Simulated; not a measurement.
# Te2Ce4O4, r2SCAN: a self-consistent calculation at fixed positions

Program: an electronic-structure code (development build), plane waves with its own PAW datasets. The cell is strained, with displaced atoms. It was generated, and needn't be a real material.

## Input

Lengths are in Å, energies in eV and positions fractional. Keys for the starting density, mixing and convergence are left out.

```yaml
crystal:
  lattice:
    - [-0.009633, 8.36705, -0.026681]
    - [4.093164, -0.004816, 0.025484]
    - [2.003757, 2.110512, -6.393064]
  atoms:
    - { symbol: Te, position: [0.017271, 0.999207, 0.970657] }
    - { symbol: Te, position: [0.495096, 0.010707, 0.991866] }
    - { symbol: Ce, position: [0.193213, 0.337164, 0.326254] }
    - { symbol: Ce, position: [0.681199, 0.374994, 0.304463] }
    - { symbol: Ce, position: [0.327175, 0.662599, 0.681675] }
    - { symbol: Ce, position: [0.832877, 0.655148, 0.678676] }
    - { symbol: O, position: [0.128797, 0.77237, 0.486234] }
    - { symbol: O, position: [0.623143, 0.772761, 0.489226] }
    - { symbol: O, position: [0.372331, 0.259061, 0.495136] }
    - { symbol: O, position: [0.895387, 0.206027, 0.547663] }
kpoints:
  mp_grid: { grid: [3, 5, 3], shift: [0.5, 0.0, 0.0] }
magnetization:
  spin_polarized: false
scf:
  occupations: { method: fermi_dirac }
  lower_state_search: standard
hamiltonian:
  pseudopotentials: { kind: paw }
  xc: r2scan
basis:
  ecutwfc: 500
```

## Result

- Free energy: -42642.0277 eV per cell, -4264.2028 eV per atom (its zero depends on the PAW datasets)
- Energy extrapolated to zero smearing: -42641.5471 eV per cell
- Valence electrons: 104
- k-points at the start of the run: 23
- Spin: not polarised

Electrons near each atom are the smooth valence density's integral over a sphere (radii in Å: Te 1.40, Ce 1.40, O 0.95). The spheres may overlap, only waves up to 11 Å⁻¹ are summed, and the values aren't ionic charges.

| Atom | Electrons |
|---|---|
| Te 1 | 14.20 |
| Te 2 | 14.20 |
| Ce 3 | 9.44 |
| Ce 4 | 9.27 |
| Ce 5 | 9.32 |
| Ce 6 | 9.39 |
| O 7 | 5.75 |
| O 8 | 5.71 |
| O 9 | 5.77 |
| O 10 | 5.73 |

Long-wave Fourier components of the smooth valence density, as the integral over the cell of the density times exp(-iG·r), in electrons:

| h k l | d, Å | Re | Im |
|---|---|---|---|
| 1 0 0 | 7.938 | -0.02 | -3.30 |
| 0 0 1 | 6.399 | -10.1 | 3.79 |
| 1 0 1 | 5.993 | -1.44 | 4.29 |
| 1 0 -1 | 4.354 | -0.16 | -3.67 |
| 2 0 1 | 3.984 | 8.15 | 2.73 |
| 2 0 0 | 3.969 | 7.56 | -0.15 |
| 0 1 0 | 3.913 | 10.6 | 0.21 |
| 0 1 1 | 3.884 | 9.37 | 2.39 |
| 1 -1 0 | 3.650 | 2.99 | -1.96 |
| 1 1 1 | 3.632 | 0.50 | 1.46 |
| 1 1 0 | 3.384 | 0.44 | -1.05 |
| 1 -1 -1 | 3.362 | -0.70 | -2.70 |
| 1 0 2 | 3.358 | 3.21 | -2.87 |
| 0 0 2 | 3.199 | 23.8 | 3.25 |

This state isn't known to be the ground state. Spin polarisation was switched off, and a magnetic state may lie much lower.
